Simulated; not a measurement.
# Se8Cu2K2Er4Hg, PBE: a self-consistent calculation at fixed positions

Program: an electronic-structure code (development build), plane waves with its own PAW datasets. The cell is a crystal's, with a point defect. It was generated, and needn't be a real material.

## Input

Lengths are in Å, energies in eV and positions fractional. Keys for the starting density, mixing and convergence are left out.

```yaml
crystal:
  lattice:
    - [4.083266, -0.037515, -0.054986]
    - [2.105134, -7.031311, 0.01226]
    - [0.19159, 0.08183, -14.273344]
  atoms:
    - { symbol: Se, position: [0.430434, 0.133118, 0.753555] }
    - { symbol: Se, position: [0.572503, 0.874881, 0.249177] }
    - { symbol: Cu, position: [0.84829, 0.322664, 0.749848] }
    - { symbol: Cu, position: [0.167948, 0.673996, 0.250969] }
    - { symbol: K, position: [0.115003, 0.772203, 0.750375] }
    - { symbol: K, position: [0.897239, 0.222453, 0.247406] }
    - { symbol: Se, position: [0.734184, 0.5298, 0.889371] }
    - { symbol: Se, position: [0.257873, 0.474227, 0.385997] }
    - { symbol: Se, position: [0.258103, 0.472265, 0.107633] }
    - { symbol: Se, position: [0.721666, 0.53873, 0.609879] }
    - { symbol: Se, position: [0.001875, 0.995944, 0.000732] }
    - { symbol: Se, position: [0.004261, 0.999514, 0.500609] }
    - { symbol: Er, position: [0.634756, 0.72729, 0.063862] }
    - { symbol: Er, position: [0.368589, 0.267028, 0.562278] }
    - { symbol: Er, position: [0.357342, 0.265639, 0.934364] }
    - { symbol: Er, position: [0.637313, 0.728407, 0.438365] }
    - { symbol: Hg, position: [0.428835, 0.111474, 0.394216] }
kpoints:
  mp_grid: { grid: [5, 3, 2], shift: [0.5, 0.5, 0.0] }
magnetization:
  spin_polarized: false
scf:
  occupations: { method: fermi_dirac }
  lower_state_search: "off"
hamiltonian:
  pseudopotentials: { kind: paw }
  xc: pbe
basis:
  ecutwfc: 420
```

## Result

- Free energy: -122255.8365 eV per cell, -7191.5198 eV per atom (its zero depends on the PAW datasets)
- Energy extrapolated to zero smearing: -122254.7117 eV per cell
- Valence electrons: 292
- k-points at the start of the run: 16
- Spin: not polarised

Electrons near each atom are the smooth valence density's integral over a sphere (radii in Å: Se 1.40, Cu 1.40, K 1.40, Er 1.40, Hg 1.40). The spheres may overlap, only waves up to 11 Å⁻¹ are summed, and the values aren't ionic charges.

| Atom | Electrons |
|---|---|
| Se 1 | 15.16 |
| Se 2 | 15.18 |
| Cu 3 | 18.57 |
| Cu 4 | 18.58 |
| K 5 | 7.86 |
| K 6 | 7.91 |
| Se 7 | 15.14 |
| Se 8 | 15.25 |
| Se 9 | 15.15 |
| Se 10 | 15.14 |
| Se 11 | 15.06 |
| Se 12 | 15.18 |
| Er 13 | 19.97 |
| Er 14 | 20.08 |
| Er 15 | 19.97 |
| Er 16 | 20.10 |
| Hg 17 | 18.95 |

Long-wave Fourier components of the smooth valence density, as its integral over the cell times exp(-iG·r), in electrons:

| h k l | d, Å | Re | Im |
|---|---|---|---|
| 0 0 1 | 14.269 | -14.7 | -11.8 |
| 0 0 2 | 7.134 | 19.5 | 18.2 |
| 0 1 0 | 7.011 | -17.7 | -10.7 |
| 0 1 -1 | 6.322 | -64.3 | 16.2 |
| 0 1 1 | 6.263 | 43.0 | 0.08 |
| 0 1 -2 | 5.030 | -3.07 | -13.2 |
| 0 1 2 | 4.971 | 20.6 | 11.1 |
| 0 0 3 | 4.756 | 5.01 | -14.4 |
| 0 1 -3 | 3.958 | -7.03 | 6.96 |
| 1 1 0 | 3.939 | -37.2 | 2.46 |
| 0 1 3 | 3.915 | 12.9 | -11.1 |
| 1 0 0 | 3.900 | -32.7 | -8.28 |
| 1 1 1 | 3.819 | 35.7 | 5.04 |
| 1 0 1 | 3.790 | -12.8 | 11.7 |

This state isn't known to be the ground state.
